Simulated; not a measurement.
# F6CrHg, r2SCAN +U: a self-consistent calculation at fixed positions

Program: an electronic-structure code (development build), plane waves with its own PAW datasets. The cell is a slab in vacuum. It was generated, and needn't be a real material.

## Input

Lengths are in Å, energies in eV and positions fractional. Keys for the starting density, mixing and convergence are left out.

```yaml
crystal:
  lattice:
    - [5.136847, 0.0, 0.0]
    - [-0.163665, -5.547829, 0.0]
    - [0.0, 0.0, 15.229457]
  atoms:
    - { symbol: F, position: [0.001884, 0.580886, 0.134945] }
    - { symbol: F, position: [0.530407, 0.447583, 0.220368] }
    - { symbol: F, position: [0.490558, 0.65736, 0.065523] }
    - { symbol: F, position: [0.361406, 0.880678, 0.221271] }
    - { symbol: F, position: [0.829595, 0.010134, 0.140531] }
    - { symbol: F, position: [0.336249, 0.154752, 0.035268] }
    - { symbol: Cr, position: [0.704764, 0.72994, 0.175802] }
    - { symbol: Hg, position: [0.141248, 0.217659, 0.168381] }
kpoints:
  mp_grid: { grid: [4, 3, 1], shift: [0.0, 0.5, 0.0] }
magnetization:
  spin_polarized: true
scf:
  occupations: { method: fermi_dirac }
hamiltonian:
  pseudopotentials: { kind: paw }
  xc: r2scan
  hubbard:
    projectors: all-electron-ortho-atomic
    sites: [{ species: Cr, l: d, u_eff: 2.2 }]
basis:
  ecutwfc: 500
```

## Result

- Free energy: -22063.7871 eV per cell, -2757.9734 eV per atom (its zero depends on the PAW datasets)
- Energy extrapolated to zero smearing: -22063.7396 eV per cell
- Valence electrons: 76
- k-points at the start of the run: 7
- Spin: collinear
- Total spin moment of the cell: about 2.0 μB

Electrons near each atom are the smooth valence density's integral over a sphere (radii in Å: F 0.96, Cr 1.40, Hg 1.40). The spheres may overlap, only waves up to 11 Å⁻¹ are summed, and the values aren't ionic charges. The spin moments are the program's own, from other spheres that don't overlap.

| Atom | Electrons | Spin moment, μB |
|---|---|---|
| F 1 | 6.73 | -0.01 |
| F 2 | 6.71 | -0.01 |
| F 3 | 6.55 | -0.29 |
| F 4 | 6.67 | -0.02 |
| F 5 | 6.84 | 0.02 |
| F 6 | 6.43 | -0.58 |
| Cr 7 | 13.95 | 2.22 |
| Hg 8 | 18.41 | -0.02 |

Eigenvalues of the Hubbard occupation matrices (spin up; spin down):

- Cr 7 3d: 0.26 0.28 0.91 0.94 0.96; 0.07 0.08 0.10 0.15 0.22

Long-wave Fourier components of the smooth valence density, as its integral over the cell times exp(-iG·r), in electrons:

| h k l | d, Å | Re | Im |
|---|---|---|---|
| 0 0 1 | 15.229 | 40.5 | -57.6 |
| 0 0 2 | 7.615 | -21.0 | -51.8 |
| 0 1 0 | 5.548 | 1.33 | 0.40 |
| 0 1 1 | 5.213 | 2.77 | -1.04 |
| 0 1 -1 | 5.213 | -0.16 | -0.42 |
| 1 0 0 | 5.135 | -3.87 | -5.90 |
| 0 0 3 | 5.077 | -38.5 | -3.16 |
| 1 0 1 | 4.865 | -3.30 | -3.50 |
| 1 0 -1 | 4.865 | 0.83 | -4.59 |
| 0 1 2 | 4.484 | 1.54 | -2.69 |
| 0 1 -2 | 4.484 | -0.06 | -1.31 |
| 1 0 2 | 4.257 | -2.34 | -7.97 |
| 1 0 -2 | 4.257 | -1.74 | 2.84 |
| 1 -1 0 | 3.825 | 24.9 | 6.93 |

This state isn't known to be the ground state.
